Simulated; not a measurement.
# KCrF5Cs2, PBE: a self-consistent calculation at fixed positions

Program: an electronic-structure code (development build), plane waves with its own PAW datasets. The cell is a crystal's, with a point defect. It was generated, and needn't be a real material.

## Input

Lengths are in Å, energies in eV and positions fractional. Keys for the starting density, mixing and convergence are left out.

```yaml
crystal:
  lattice:
    - [-0.044813, 4.397939, 4.318357]
    - [4.484059, -0.081495, 4.355038]
    - [4.337035, 4.287596, 0.06553]
  atoms:
    - { symbol: K, position: [0.501366, 0.498575, 0.486866] }
    - { symbol: Cr, position: [0.995441, 0.003192, 0.999916] }
    - { symbol: F, position: [0.786348, 0.225932, 0.191639] }
    - { symbol: F, position: [0.213921, 0.794105, 0.777839] }
    - { symbol: F, position: [0.782433, 0.201797, 0.78448] }
    - { symbol: F, position: [0.226062, 0.214098, 0.780467] }
    - { symbol: F, position: [0.780396, 0.774712, 0.211254] }
    - { symbol: Cs, position: [0.241756, 0.243451, 0.246795] }
    - { symbol: Cs, position: [0.748617, 0.7636, 0.756822] }
kpoints:
  mp_grid: { grid: [4, 4, 4], shift: [0.5, 0.0, 0.5] }
magnetization:
  spin_polarized: false
scf:
  occupations: { method: fermi_dirac }
  lower_state_search: "off"
hamiltonian:
  pseudopotentials: { kind: paw }
  xc: pbe
basis:
  ecutwfc: 420
```

## Result

- Free energy: -20305.1263 eV per cell, -2256.1251 eV per atom (its zero depends on the PAW datasets)
- Energy extrapolated to zero smearing: -20304.8900 eV per cell
- Valence electrons: 76
- k-points at the start of the run: 32
- Spin: not polarised

Electrons near each atom are the smooth valence density's integral over a sphere (radii in Å: K 1.40, Cr 1.40, F 0.96, Cs 1.40). The spheres may overlap, only waves up to 11 Å⁻¹ are summed, and the values aren't ionic charges.

| Atom | Electrons |
|---|---|
| K 1 | 7.94 |
| Cr 2 | 14.39 |
| F 3 | 6.75 |
| F 4 | 6.73 |
| F 5 | 6.74 |
| F 6 | 6.74 |
| F 7 | 6.74 |
| Cs 8 | 6.71 |
| Cs 9 | 6.72 |

Long-wave Fourier components of the smooth valence density, as its integral over the cell times exp(-iG·r), in electrons:

| h k l | d, Å | Re | Im |
|---|---|---|---|
| 0 1 0 | 5.148 | 12.7 | -6.60 |
| 1 0 0 | 5.091 | 11.5 | 6.73 |
| 1 1 1 | 5.026 | 9.36 | 6.18 |
| 0 0 1 | 4.926 | 12.8 | 6.15 |
| 0 1 1 | 4.429 | 15.2 | 1.68 |
| 1 0 1 | 4.380 | 26.9 | 4.41 |
| 1 1 0 | 4.303 | 14.6 | -0.32 |
| 1 -1 0 | 3.185 | 17.8 | 2.17 |
| 1 2 1 | 3.123 | 6.05 | 0.77 |
| 2 1 1 | 3.081 | 16.1 | 2.76 |
| 0 1 -1 | 3.058 | 16.6 | -5.23 |
| 1 0 -1 | 3.050 | 6.25 | 1.58 |
| 1 1 2 | 3.049 | 16.8 | 2.15 |
| 0 2 1 | 2.710 | 0.38 | -5.20 |

This state isn't known to be the ground state.
